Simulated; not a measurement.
# Bi2Ba2S8B2, PBE: a self-consistent calculation at fixed positions

Program: an electronic-structure code (development build), plane waves with its own PAW datasets. The cell is disordered. It was generated, and needn't be a real material.

## Input

Lengths are in Å, energies in eV and positions fractional. Keys for the starting density, mixing and convergence are left out.

```yaml
crystal:
  lattice:
    - [7.714018, 0.469716, 1.632248]
    - [-0.997422, 6.69663, -0.887595]
    - [-0.423246, -0.16954, 7.259027]
  atoms:
    - { symbol: Bi, position: [0.751264, 0.955496, 0.827776] }
    - { symbol: Bi, position: [0.634111, 0.340512, 0.622797] }
    - { symbol: Ba, position: [0.937675, 0.89374, 0.330203] }
    - { symbol: Ba, position: [0.185768, 0.745904, 0.805005] }
    - { symbol: S, position: [0.485793, 0.418899, 0.277051] }
    - { symbol: S, position: [0.804817, 0.330681, 0.269718] }
    - { symbol: S, position: [0.32911, 0.725888, 0.224196] }
    - { symbol: S, position: [0.300589, 0.151291, 0.473421] }
    - { symbol: S, position: [0.532112, 0.769881, 0.48744] }
    - { symbol: S, position: [0.084735, 0.413728, 0.437198] }
    - { symbol: S, position: [0.097466, 0.355096, 0.067715] }
    - { symbol: S, position: [0.809736, 0.394023, 0.93904] }
    - { symbol: B, position: [0.630917, 0.678558, 0.076764] }
    - { symbol: B, position: [0.378742, 0.365992, 0.902332] }
kpoints:
  mp_grid: { grid: [3, 3, 3], shift: [0.0, 0.0, 0.5] }
magnetization:
  spin_polarized: false
scf:
  occupations: { method: fermi_dirac }
  lower_state_search: "off"
hamiltonian:
  pseudopotentials: { kind: paw }
  xc: pbe
basis:
  ecutwfc: 420
```

## Result

- Free energy: -44213.8555 eV per cell, -3158.1325 eV per atom (its zero depends on the PAW datasets)
- Energy extrapolated to zero smearing: -44213.6887 eV per cell
- Valence electrons: 104
- k-points at the start of the run: 14
- Spin: not polarised

Electrons near each atom are the smooth valence density's integral over a sphere (radii in Å: Bi 1.40, Ba 1.40, S 1.32, B 1.15). The spheres may overlap, only waves up to 11 Å⁻¹ are summed, and the values aren't ionic charges.

| Atom | Electrons |
|---|---|
| Bi 1 | 12.71 |
| Bi 2 | 12.65 |
| Ba 3 | 7.31 |
| Ba 4 | 7.29 |
| S 5 | 4.98 |
| S 6 | 5.18 |
| S 7 | 5.06 |
| S 8 | 4.99 |
| S 9 | 5.03 |
| S 10 | 5.03 |
| S 11 | 5.07 |
| S 12 | 5.13 |
| B 13 | 2.06 |
| B 14 | 2.06 |

Long-wave Fourier components of the smooth valence density, as the integral over the cell of the density times exp(-iG·r), in electrons:

| h k l | d, Å | Re | Im |
|---|---|---|---|
| 1 0 0 | 7.779 | -3.83 | 14.1 |
| 0 0 1 | 7.132 | -6.29 | 2.64 |
| 0 1 0 | 6.729 | -7.00 | -5.30 |
| 1 0 1 | 5.648 | -3.05 | -3.12 |
| 1 -1 0 | 5.337 | -2.62 | 3.77 |
| 0 1 -1 | 5.246 | 0.47 | -1.78 |
| 1 0 -1 | 4.937 | 19.2 | 7.13 |
| 1 1 0 | 4.872 | 13.4 | 7.51 |
| 1 -1 1 | 4.740 | 0.02 | 5.00 |
| 0 1 1 | 4.605 | 0.87 | 13.5 |
| 1 1 -1 | 4.042 | 8.28 | 0.19 |
| 1 1 1 | 4.005 | -14.2 | 4.29 |
| 1 -1 -1 | 3.922 | -4.67 | 15.5 |
| 2 0 0 | 3.889 | -11.5 | -7.16 |

This state isn't known to be the ground state.
